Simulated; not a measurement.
# Ge6Ta3, PBE: a self-consistent calculation at fixed positions

Program: an electronic-structure code (development build), plane waves with its own PAW datasets. The cell is disordered. It was generated, and needn't be a real material.

## Input

Lengths are in Å, energies in eV and positions fractional. Keys for the starting density, mixing and convergence are left out.

```yaml
crystal:
  lattice:
    - [4.95718, 0.182285, -0.314946]
    - [0.86444, 5.442826, -0.025216]
    - [-0.276831, -0.957307, 5.386554]
  atoms:
    - { symbol: Ge, position: [0.91004, 0.916748, 0.067516] }
    - { symbol: Ge, position: [0.149428, 0.176593, 0.362951] }
    - { symbol: Ge, position: [0.96211, 0.009348, 0.678336] }
    - { symbol: Ge, position: [0.711774, 0.770598, 0.381382] }
    - { symbol: Ge, position: [0.274989, 0.679389, 0.260662] }
    - { symbol: Ge, position: [0.02068, 0.580661, 0.699644] }
    - { symbol: Ta, position: [0.443004, 0.809789, 0.851422] }
    - { symbol: Ta, position: [0.813845, 0.389326, 0.025092] }
    - { symbol: Ta, position: [0.607916, 0.355629, 0.494513] }
kpoints:
  mp_grid: { grid: [4, 4, 4], shift: [0.5, 0.0, 0.5] }
magnetization:
  spin_polarized: false
scf:
  occupations: { method: fermi_dirac }
  lower_state_search: "off"
hamiltonian:
  pseudopotentials: { kind: paw }
  xc: pbe
basis:
  ecutwfc: 420
```

## Result

- Free energy: -55558.5843 eV per cell, -6173.1760 eV per atom (its zero depends on the PAW datasets)
- Energy extrapolated to zero smearing: -55558.4917 eV per cell
- Valence electrons: 123
- k-points at the start of the run: 32
- Spin: not polarised

Electrons near each atom are the smooth valence density's integral over a sphere (radii in Å: Ge 1.40, Ta 1.40). The spheres may overlap, only waves up to 11 Å⁻¹ are summed, and the values aren't ionic charges.

| Atom | Electrons |
|---|---|
| Ge 1 | 13.81 |
| Ge 2 | 13.44 |
| Ge 3 | 13.83 |
| Ge 4 | 13.70 |
| Ge 5 | 13.45 |
| Ge 6 | 13.57 |
| Ta 7 | 11.34 |
| Ta 8 | 11.46 |
| Ta 9 | 11.48 |

Long-wave Fourier components of the smooth valence density, as its integral over the cell times exp(-iG·r), in electrons:

| h k l | d, Å | Re | Im |
|---|---|---|---|
| 0 0 1 | 5.363 | -9.71 | -5.80 |
| 0 1 0 | 5.332 | 3.25 | 18.3 |
| 1 0 0 | 4.859 | 22.7 | 9.58 |
| 0 1 -1 | 4.141 | 3.69 | 7.04 |
| 1 1 0 | 3.953 | 12.5 | -4.49 |
| 1 0 -1 | 3.767 | 8.29 | -4.13 |
| 1 1 -1 | 3.525 | 10.9 | -0.54 |
| 0 1 1 | 3.501 | 3.86 | 7.10 |
| 1 0 1 | 3.455 | -2.05 | 11.7 |
| 1 -1 0 | 3.314 | 10.3 | 5.65 |
| 1 1 1 | 2.923 | 3.43 | -0.37 |
| 1 -1 1 | 2.877 | -6.98 | -9.22 |
| 1 -1 -1 | 2.765 | -17.4 | 13.8 |
| 0 0 2 | 2.682 | -7.24 | 4.05 |

This state isn't known to be the ground state.
